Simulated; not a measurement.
# Br6Pr2, PBE: a self-consistent calculation at fixed positions

Program: an electronic-structure code (development build), plane waves with its own PAW datasets. The cell is a slab in vacuum. It was generated, and needn't be a real material.

## Input

Lengths are in Å, energies in eV and positions fractional. Keys for the starting density, mixing and convergence are left out.

```yaml
crystal:
  lattice:
    - [7.958177, 0.0, 0.0]
    - [4.10842, -6.950962, 0.0]
    - [0.0, 0.0, 19.48125471]
  atoms:
    - { symbol: Br, position: [0.090933, 0.263304, 0.55159537] }
    - { symbol: Br, position: [0.392994, 0.918413, 0.43631687] }
    - { symbol: Br, position: [0.253296, 0.699022, 0.56368314] }
    - { symbol: Br, position: [0.94051, 0.654395, 0.4516011] }
    - { symbol: Br, position: [0.622772, 0.056562, 0.54413962] }
    - { symbol: Br, position: [0.742757, 0.393707, 0.45148401] }
    - { symbol: Pr, position: [0.673771, 0.664801, 0.54109332] }
    - { symbol: Pr, position: [0.324458, 0.289444, 0.45919272] }
kpoints:
  mp_grid: { grid: [3, 3, 1], shift: [0.5, 0.0, 0.0] }
magnetization:
  spin_polarized: false
scf:
  occupations: { method: fermi_dirac, width: 0.0623 }
  lower_state_search: "off"
hamiltonian:
  pseudopotentials: { kind: paw }
  xc: pbe
efield:
  axis: 3
  dipole_correction: true
basis:
  ecutwfc: 420
```

## Result

- Free energy: -30577.9827 eV per cell, -3822.2478 eV per atom (its zero depends on the PAW datasets)
- Energy extrapolated to zero smearing: -30577.6711 eV per cell
- Valence electrons: 68
- k-points at the start of the run: 5
- Spin: not polarised

Electrons near each atom are the smooth valence density's integral over a sphere (radii in Å: Br 1.40, Pr 1.40). The spheres may overlap, only waves up to 11 Å⁻¹ are summed, and the values aren't ionic charges.

| Atom | Electrons |
|---|---|
| Br 1 | 6.13 |
| Br 2 | 6.12 |
| Br 3 | 6.01 |
| Br 4 | 6.15 |
| Br 5 | 6.14 |
| Br 6 | 6.14 |
| Pr 7 | 10.41 |
| Pr 8 | 10.42 |

Long-wave Fourier components of the smooth valence density, as its integral over the cell times exp(-iG·r), in electrons:

| h k l | d, Å | Re | Im |
|---|---|---|---|
| 0 0 1 | 19.481 | -63.4 | 0.01 |
| 0 0 2 | 9.741 | 50.8 | 0.00 |
| 1 1 0 | 6.962 | -17.1 | -6.38 |
| 0 1 0 | 6.951 | -7.51 | 0.79 |
| 1 0 0 | 6.851 | -8.23 | -0.83 |
| 1 1 1 | 6.556 | 16.9 | 7.97 |
| 1 1 -1 | 6.556 | 15.8 | 3.60 |
| 0 1 1 | 6.547 | 4.36 | -0.13 |
| 0 1 -1 | 6.547 | 10.1 | -0.74 |
| 0 0 3 | 6.494 | -33.7 | -0.03 |
| 1 0 1 | 6.463 | 6.59 | 0.94 |
| 1 0 -1 | 6.463 | 8.90 | -0.16 |
| 1 1 2 | 5.664 | -15.5 | -7.93 |
| 1 1 -2 | 5.664 | -12.7 | -0.50 |

This state isn't known to be the ground state.
